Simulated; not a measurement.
# Ni2ScSn, PBE: a self-consistent calculation at fixed positions

Program: an electronic-structure code (development build), plane waves with its own PAW datasets. The cell is a known structure type with other elements put in, then strained and with its atoms displaced. It was generated, and needn't be a real material.

## Input

Lengths are in Å, energies in eV and positions fractional. Keys for the starting density, mixing and convergence are left out.

```yaml
crystal:
  lattice:
    - [0.003773, 3.25084, 3.213587]
    - [3.227737, 0.011282, 3.206078]
    - [3.228199, 3.243793, 0.01082]
  atoms:
    - { symbol: Ni, position: [0.249566, 0.255153, 0.25071] }
    - { symbol: Ni, position: [0.740852, 0.750254, 0.7511] }
    - { symbol: Sc, position: [0.486369, 0.51507, 0.494849] }
    - { symbol: Sn, position: [0.999601, 0.99544, 0.991411] }
kpoints:
  mp_grid: { grid: [5, 5, 5], shift: [0.0, 0.0, 0.0] }
magnetization:
  spin_polarized: false
scf:
  occupations: { method: gaussian, width: 0.0634 }
  lower_state_search: "off"
hamiltonian:
  pseudopotentials: { kind: paw }
  xc: pbe
basis:
  ecutwfc: 420
```

## Result

- Free energy: -19841.4672 eV per cell, -4960.3668 eV per atom (its zero depends on the PAW datasets)
- Energy extrapolated to zero smearing: -19841.4636 eV per cell
- Valence electrons: 61
- k-points at the start of the run: 63
- Spin: not polarised

Electrons near each atom are the smooth valence density's integral over a sphere (radii in Å: Ni 1.38, Sc 1.40, Sn 1.40). The spheres may overlap, only waves up to 11 Å⁻¹ are summed, and the values aren't ionic charges.

| Atom | Electrons |
|---|---|
| Ni 1 | 17.51 |
| Ni 2 | 17.51 |
| Sc 3 | 9.59 |
| Sn 4 | 12.33 |

Long-wave Fourier components of the smooth valence density, as the integral over the cell of the density times exp(-iG·r), in electrons:

| h k l | d, Å | Re | Im |
|---|---|---|---|
| 1 1 1 | 3.733 | 3.39 | 0.65 |
| 1 0 0 | 3.727 | 1.38 | -0.64 |
| 0 0 1 | 3.716 | 2.20 | 0.28 |
| 0 1 0 | 3.715 | 1.74 | 0.99 |
| 1 0 1 | 3.242 | -12.9 | 0.60 |
| 0 1 1 | 3.226 | -12.9 | 0.94 |
| 1 1 0 | 3.204 | -12.8 | -0.16 |
| 1 1 2 | 2.288 | 34.1 | 1.16 |
| 2 1 1 | 2.285 | 34.0 | 1.92 |
| 1 -1 0 | 2.285 | 34.0 | 1.79 |
| 1 2 1 | 2.275 | 33.9 | 0.13 |
| 0 1 -1 | 2.272 | 33.9 | -1.02 |
| 1 0 -1 | 2.272 | 33.9 | 0.77 |
| 2 1 2 | 1.956 | -0.29 | 0.11 |

This state isn't known to be the ground state. Spin polarisation was switched off, and a magnetic state may lie much lower.
